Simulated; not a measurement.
# SrTiS3, HSE06: a self-consistent calculation at fixed positions

Program: an electronic-structure code (development build), plane waves with its own PAW datasets. The cell is a known structure type with other elements put in, at an estimated volume. It was generated, and needn't be a real material.

## Input

Lengths are in Å, energies in eV and positions fractional. Keys for the starting density, mixing and convergence are left out.

```yaml
crystal:
  lattice:
    - [4.57703371, 0.0, 0.0]
    - [0.0, 4.57703371, 0.0]
    - [0.0, 0.0, 4.57703371]
  atoms:
    - { symbol: Sr, position: [0.0, 0.0, 0.0], spin: 0.0 }
    - { symbol: Ti, position: [0.5, 0.5, 0.5], spin: 1.0 }
    - { symbol: S, position: [0.0, 0.5, 0.5], spin: 0.0 }
    - { symbol: S, position: [0.5, 0.0, 0.5], spin: 0.0 }
    - { symbol: S, position: [0.5, 0.5, 0.0], spin: 0.0 }
kpoints:
  mp_grid: { grid: [4, 4, 4], shift: [0, 0, 0] }
magnetization:
  spin_polarized: true
scf:
  occupations: { method: gaussian, width: 0.1524 }
hamiltonian:
  pseudopotentials: { kind: paw }
  xc: hse06
basis:
  ecutwfc: 420
```

## Result

- Free energy: -8761.2033 eV per cell, -1752.2407 eV per atom (its zero depends on the PAW datasets)
- Energy extrapolated to zero smearing: -8761.1945 eV per cell
- Valence electrons: 40
- k-points at the start of the run: 10
- Spin: collinear
- Total spin moment of the cell: about -0.1 μB

Electrons near each atom are the smooth valence density's integral over a sphere (radii in Å: Sr 1.40, Ti 1.40, S 1.32). The spheres may overlap, only waves up to 11 Å⁻¹ are summed, and the values aren't ionic charges. The spin moments are the program's own, from other spheres that don't overlap.

| Atom | Electrons | Spin moment, μB |
|---|---|---|
| Sr 1 | 7.95 | 0.00 |
| Ti 2 | 11.52 | -0.12 |
| S 3 | 5.56 | 0.03 |
| S 4 | 5.56 | 0.03 |
| S 5 | 5.56 | 0.03 |

Long-wave Fourier components of the smooth valence density, as its integral over the cell times exp(-iG·r), in electrons:

| h k l | d, Å | Re | Im |
|---|---|---|---|
| 0 0 1 | 4.577 | -6.88 | 0.00 |
| 0 1 0 | 4.577 | -6.88 | 0.00 |
| 1 0 0 | 4.577 | -6.88 | 0.00 |
| 0 1 1 | 3.236 | 9.54 | 0.00 |
| 0 1 -1 | 3.236 | 9.54 | 0.00 |
| 1 0 1 | 3.236 | 9.54 | 0.00 |
| 1 0 -1 | 3.236 | 9.54 | 0.00 |
| 1 1 0 | 3.236 | 9.54 | 0.00 |
| 1 -1 0 | 3.236 | 9.54 | 0.00 |
| 1 1 1 | 2.643 | 3.72 | 0.00 |
| 1 1 -1 | 2.643 | 3.72 | 0.00 |
| 1 -1 1 | 2.643 | 3.72 | 0.00 |
| 1 -1 -1 | 2.643 | 3.72 | 0.00 |
| 0 0 2 | 2.288 | 12.8 | 0.00 |

This state isn't known to be the ground state. A hybrid can settle in a wrong state on a partly filled d or f shell, so these values are doubtful.
